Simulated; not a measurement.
# O12Ni2Mo2Sr4, r2SCAN: a self-consistent calculation at fixed positions

Program: an electronic-structure code (development build), plane waves with its own PAW datasets. The cell is a slab in vacuum. It was generated, and needn't be a real material.

## Input

Lengths are in Å, energies in eV and positions fractional. Keys for the starting density, mixing and convergence are left out.

```yaml
crystal:
  lattice:
    - [5.675269, 0.0, 0.0]
    - [0.069853, -5.579738, 0.0]
    - [0.0, 0.0, 20.411768]
  atoms:
    - { symbol: O, position: [0.631833, 0.353178, 0.143525] }
    - { symbol: O, position: [0.144323, 0.82643, 0.334321] }
    - { symbol: O, position: [0.122056, 0.859786, 0.13874] }
    - { symbol: O, position: [0.64632, 0.334927, 0.32694] }
    - { symbol: Ni, position: [0.622052, 0.367365, 0.047735] }
    - { symbol: Ni, position: [0.136692, 0.837436, 0.235845] }
    - { symbol: Mo, position: [0.128995, 0.870708, 0.045281] }
    - { symbol: Mo, position: [0.63452, 0.345406, 0.234822] }
    - { symbol: Sr, position: [0.629021, 0.85363, 0.141443] }
    - { symbol: Sr, position: [0.134103, 0.318935, 0.330489] }
    - { symbol: Sr, position: [0.132108, 0.358458, 0.142994] }
    - { symbol: Sr, position: [0.643577, 0.825171, 0.330952] }
    - { symbol: O, position: [0.387579, 0.09143, 0.046416] }
    - { symbol: O, position: [0.89992, 0.562825, 0.235817] }
    - { symbol: O, position: [0.909751, 0.135179, 0.046727] }
    - { symbol: O, position: [0.417799, 0.60858, 0.235832] }
    - { symbol: O, position: [0.855934, 0.652783, 0.046914] }
    - { symbol: O, position: [0.362899, 0.12564, 0.235022] }
    - { symbol: O, position: [0.341461, 0.594736, 0.045636] }
    - { symbol: O, position: [0.847882, 0.074343, 0.236208] }
kpoints:
  mp_grid: { grid: [3, 3, 1], shift: [0.0, 0.5, 0.0] }
magnetization:
  spin_polarized: false
scf:
  occupations: { method: methfessel_paxton, width: 0.0234 }
  lower_state_search: "off"
hamiltonian:
  pseudopotentials: { kind: paw }
  xc: r2scan
basis:
  ecutwfc: 500
```

## Result

- Free energy: -42679.7255 eV per cell, -2133.9863 eV per atom (its zero depends on the PAW datasets)
- Energy extrapolated to zero smearing: -42679.7251 eV per cell
- Valence electrons: 176
- k-points at the start of the run: 5
- Spin: not polarised

Electrons near each atom are the smooth valence density's integral over a sphere (radii in Å: O 0.95, Ni 1.38, Mo 1.40, Sr 1.40). The spheres may overlap, only waves up to 11 Å⁻¹ are summed, and the values aren't ionic charges.

| Atom | Electrons |
|---|---|
| O 1 | 5.79 |
| O 2 | 5.56 |
| O 3 | 5.74 |
| O 4 | 5.73 |
| Ni 5 | 17.58 |
| Ni 6 | 17.82 |
| Mo 7 | 13.22 |
| Mo 8 | 13.83 |
| Sr 9 | 8.02 |
| Sr 10 | 7.97 |
| Sr 11 | 8.02 |
| Sr 12 | 7.96 |
| O 13 | 5.66 |
| O 14 | 5.75 |
| O 15 | 5.67 |
| O 16 | 5.76 |
| O 17 | 5.64 |
| O 18 | 5.73 |
| O 19 | 5.66 |
| O 20 | 5.74 |

Long-wave Fourier components of the smooth valence density, as its integral over the cell times exp(-iG·r), in electrons:

| h k l | d, Å | Re | Im |
|---|---|---|---|
| 0 0 1 | 20.412 | 62.9 | -123 |
| 0 0 2 | 10.206 | -30.5 | -43.5 |
| 0 0 3 | 6.804 | 22.5 | -0.98 |
| 1 0 0 | 5.675 | -0.10 | -0.38 |
| 0 1 0 | 5.580 | -1.10 | 0.44 |
| 1 0 1 | 5.468 | -4.89 | 0.18 |
| 1 0 -1 | 5.468 | -1.27 | 3.91 |
| 0 1 1 | 5.382 | 0.00 | -3.84 |
| 0 1 -1 | 5.382 | -5.10 | -2.55 |
| 0 0 4 | 5.103 | 30.3 | -40.5 |
| 1 0 2 | 4.960 | -3.84 | 6.37 |
| 1 0 -2 | 4.960 | -6.21 | 2.44 |
| 0 1 2 | 4.896 | -5.45 | -4.45 |
| 0 1 -2 | 4.896 | -1.61 | -7.57 |

This state isn't known to be the ground state.
